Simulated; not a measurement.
# CaTiO3, HSE06: a self-consistent calculation at fixed positions

Program: an electronic-structure code (development build), plane waves with its own PAW datasets. The cell matches entry 1011211 of the Crystallography Open Database, at 0.976 times its volume per atom.

## Input

Lengths are in Å, energies in eV and positions fractional. Keys for the starting density, mixing and convergence are left out.

```yaml
crystal:
  lattice:
    - [3.7641409, 0.0, 0.0]
    - [0.0, 3.7641409, 0.0]
    - [0.0, 0.0, 3.7641409]
  atoms:
    - { symbol: Ca, position: [0.0, 0.0, 0.0] }
    - { symbol: Ti, position: [0.5, 0.5, 0.5], spin: 1.0 }
    - { symbol: O, position: [0.5, 0.5, 0.0] }
    - { symbol: O, position: [0.0, 0.5, 0.5] }
    - { symbol: O, position: [0.5, 0.0, 0.5] }
kpoints:
  mp_grid: { grid: [3, 3, 3], shift: [0, 0, 0] }
magnetization:
  spin_polarized: true
scf:
  occupations: { method: gaussian, width: 0.2597 }
hamiltonian:
  pseudopotentials: { kind: paw }
  xc: hse06
basis:
  ecutwfc: 420
```

## Result

The hybrid ran on the mesh above. Its free energy and density were then corrected to a 5×5×5 mesh, by adding the change that a PBE run showed between the two meshes.

- Free energy: -6026.6409 eV per cell, -1205.3282 eV per atom (its zero depends on the PAW datasets)
- Valence electrons: 40
- k-points at the start of the run: 4
- Spin: collinear, with every site's spin moment under 0.01 μB

Electrons near each atom are the smooth valence density's integral over a sphere (radii in Å: Ca 1.40, Ti 1.40, O 0.95). The spheres may overlap, only waves up to 11 Å⁻¹ are summed, and the values aren't ionic charges.

| Atom | Electrons |
|---|---|
| Ca 1 | 8.38 |
| Ti 2 | 12.76 |
| O 3 | 5.85 |
| O 4 | 5.85 |
| O 5 | 5.85 |

Long-wave Fourier components of the smooth valence density, as its integral over the cell times exp(-iG·r), in electrons:

| h k l | d, Å | Re | Im |
|---|---|---|---|
| 0 0 1 | 3.764 | -6.82 | 0.00 |
| 0 1 0 | 3.764 | -6.82 | 0.00 |
| 1 0 0 | 3.764 | -6.82 | 0.00 |
| 0 1 1 | 2.662 | 7.27 | 0.00 |
| 0 1 -1 | 2.662 | 7.27 | 0.00 |
| 1 0 1 | 2.662 | 7.27 | 0.00 |
| 1 0 -1 | 2.662 | 7.27 | 0.00 |
| 1 1 0 | 2.662 | 7.27 | 0.00 |
| 1 -1 0 | 2.662 | 7.27 | 0.00 |
| 1 1 1 | 2.173 | 9.04 | 0.00 |
| 1 1 -1 | 2.173 | 9.04 | 0.00 |
| 1 -1 1 | 2.173 | 9.04 | 0.00 |
| 1 -1 -1 | 2.173 | 9.04 | 0.00 |
| 0 0 2 | 1.882 | 16.0 | 0.00 |

This state isn't known to be the ground state. A hybrid can settle in a wrong state on a partly filled d or f shell, so these values are doubtful.
